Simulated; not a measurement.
# O8Ru2Mo4, a composed functional: a self-consistent calculation at fixed positions

Program: an electronic-structure code (development build), plane waves with its own PAW datasets. The cell is a known structure type with other elements put in, at an estimated volume. It was generated, and needn't be a real material.

## Input

Lengths are in Å, energies in eV and positions fractional. Keys for the starting density, mixing and convergence are left out.

```yaml
crystal:
  lattice:
    - [-3.13540099, 3.13540099, 4.03864468]
    - [3.13540099, -3.13540099, 4.03864468]
    - [3.13540099, 3.13540099, -4.03864468]
  atoms:
    - { symbol: O, position: [0.148, 0.4, 0.308] }
    - { symbol: O, position: [0.6, 0.908, 0.748] }
    - { symbol: O, position: [0.092, 0.84, 0.692] }
    - { symbol: O, position: [0.16, 0.852, 0.252] }
    - { symbol: O, position: [0.602, 0.41, 0.752] }
    - { symbol: O, position: [0.15, 0.398, 0.808] }
    - { symbol: O, position: [0.658, 0.85, 0.248] }
    - { symbol: O, position: [0.59, 0.342, 0.192] }
    - { symbol: Ru, position: [0.0, 0.0, 0.0] }
    - { symbol: Ru, position: [0.75, 0.25, 0.5] }
    - { symbol: Mo, position: [0.375, 0.65, 0.775] }
    - { symbol: Mo, position: [0.35, 0.125, 0.725] }
    - { symbol: Mo, position: [0.875, 0.6, 0.225] }
    - { symbol: Mo, position: [0.4, 0.625, 0.275] }
kpoints:
  mp_grid: { grid: [4, 4, 4], shift: [0.0, 0.0, 0.0] }
magnetization:
  spin_polarized: false
scf:
  occupations: { method: fermi_dirac }
  lower_state_search: "off"
hamiltonian:
  pseudopotentials: { kind: paw }
  xc: { exchange: b88, correlation: lyp }
total_charge: -2
basis:
  ecutwfc: 420
```

## Result

- Free energy: -36176.5949 eV per cell, -2584.0425 eV per atom (its zero depends on the PAW datasets)
- Energy extrapolated to zero smearing: -36176.4064 eV per cell
- Valence electrons: 138
- k-points at the start of the run: 13
- Spin: not polarised

Electrons near each atom are the smooth valence density's integral over a sphere (radii in Å: O 0.95, Ru 1.40, Mo 1.40). The spheres may overlap, only waves up to 11 Å⁻¹ are summed, and the values aren't ionic charges.

| Atom | Electrons |
|---|---|
| O 1 | 5.84 |
| O 2 | 5.84 |
| O 3 | 5.84 |
| O 4 | 5.84 |
| O 5 | 5.84 |
| O 6 | 5.84 |
| O 7 | 5.84 |
| O 8 | 5.84 |
| Ru 9 | 15.54 |
| Ru 10 | 15.54 |
| Mo 11 | 13.21 |
| Mo 12 | 13.21 |
| Mo 13 | 13.21 |
| Mo 14 | 13.21 |

Long-wave Fourier components of the smooth valence density, as its integral over the cell times exp(-iG·r), in electrons:

| h k l | d, Å | Re | Im |
|---|---|---|---|
| 0 1 0 | 4.953 | -4.57 | 4.57 |
| 0 1 -1 | 4.953 | -4.57 | -4.57 |
| 1 0 0 | 4.953 | -4.57 | -4.57 |
| 1 0 -1 | 4.953 | -4.57 | 4.57 |
| 1 -1 1 | 3.135 | 19.6 | 0.00 |
| 1 -1 -1 | 3.135 | 19.6 | 0.00 |
| 0 2 -1 | 2.986 | 18.8 | -1.32 |
| 1 1 0 | 2.986 | 18.8 | 1.32 |
| 1 1 -2 | 2.986 | 18.8 | 1.32 |
| 2 0 -1 | 2.986 | 18.8 | -1.32 |
| 1 -2 0 | 2.649 | 17.8 | -13.6 |
| 0 1 1 | 2.649 | 13.6 | 17.8 |
| 0 1 -2 | 2.649 | 17.8 | -13.6 |
| 1 0 1 | 2.649 | 17.8 | -13.6 |

This state isn't known to be the ground state.
